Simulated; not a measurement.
# Ga4Cl4Te4, r2SCAN: a self-consistent calculation at fixed positions

Program: an electronic-structure code (development build), plane waves with its own PAW datasets. The cell is a known structure type with other elements put in, at an estimated volume, with no exact symmetry. It was generated, and needn't be a real material.

## Input

Lengths are in Å, energies in eV and positions fractional. Keys for the starting density, mixing and convergence are left out.

```yaml
crystal:
  lattice:
    - [6.02939307, 0.17772745, -0.04835227]
    - [0.43933843, 14.28930596, -0.17616609]
    - [-0.03372712, -0.04971045, 4.13917068]
  atoms:
    - { symbol: Ga, position: [0.019764, 0.315539, 0.022463] }
    - { symbol: Ga, position: [0.987396, 0.685198, 0.988128] }
    - { symbol: Ga, position: [0.520491, 0.186284, 0.502301] }
    - { symbol: Ga, position: [0.485899, 0.815147, 0.495458] }
    - { symbol: Cl, position: [0.266331, 0.428893, 0.989282] }
    - { symbol: Cl, position: [0.726099, 0.571709, 0.005329] }
    - { symbol: Cl, position: [0.765831, 0.072099, 0.506929] }
    - { symbol: Cl, position: [0.236982, 0.931162, 0.498577] }
    - { symbol: Te, position: [0.240234, 0.15637, 0.992048] }
    - { symbol: Te, position: [0.757729, 0.843734, 0.00674] }
    - { symbol: Te, position: [0.745988, 0.345197, 0.494949] }
    - { symbol: Te, position: [0.249491, 0.654328, 0.501578] }
kpoints:
  mp_grid: { grid: [3, 2, 4], shift: [0.0, 0.0, 0.0] }
magnetization:
  spin_polarized: false
scf:
  occupations: { method: fermi_dirac }
  lower_state_search: "off"
hamiltonian:
  pseudopotentials: { kind: paw }
  xc: r2scan
basis:
  ecutwfc: 500
```

## Result

- Free energy: -47484.3041 eV per cell, -3957.0253 eV per atom (its zero depends on the PAW datasets)
- Energy extrapolated to zero smearing: -47484.3040 eV per cell
- Valence electrons: 144
- k-points at the start of the run: 14
- Spin: not polarised

Electrons near each atom are the smooth valence density's integral over a sphere (radii in Å: Ga 1.40, Cl 1.28, Te 1.40). The spheres may overlap, only waves up to 11 Å⁻¹ are summed, and the values aren't ionic charges.

| Atom | Electrons |
|---|---|
| Ga 1 | 12.06 |
| Ga 2 | 12.04 |
| Ga 3 | 12.08 |
| Ga 4 | 12.04 |
| Cl 5 | 6.20 |
| Cl 6 | 6.18 |
| Cl 7 | 6.27 |
| Cl 8 | 6.25 |
| Te 9 | 14.15 |
| Te 10 | 14.17 |
| Te 11 | 14.12 |
| Te 12 | 14.12 |

Long-wave Fourier components of the smooth valence density, as its integral over the cell times exp(-iG·r), in electrons:

| h k l | d, Å | Re | Im |
|---|---|---|---|
| 0 1 0 | 14.267 | -0.39 | -0.17 |
| 0 2 0 | 7.134 | -38.2 | 0.00 |
| 1 0 0 | 6.021 | 0.79 | -0.08 |
| 1 1 0 | 5.670 | -14.7 | 0.44 |
| 1 -1 0 | 5.432 | -14.4 | 0.32 |
| 0 3 0 | 4.756 | 0.10 | 0.21 |
| 1 2 0 | 4.743 | -27.1 | -0.76 |
| 1 -2 0 | 4.471 | 25.4 | 0.23 |
| 0 0 1 | 4.138 | -0.14 | -0.67 |
| 0 1 -1 | 3.999 | -6.70 | -0.16 |
| 0 1 1 | 3.949 | -8.26 | 0.65 |
| 1 3 0 | 3.846 | 37.3 | -1.63 |
| 1 -3 0 | 3.628 | 35.2 | -0.34 |
| 0 2 -1 | 3.617 | -3.33 | -0.75 |

This state isn't known to be the ground state.
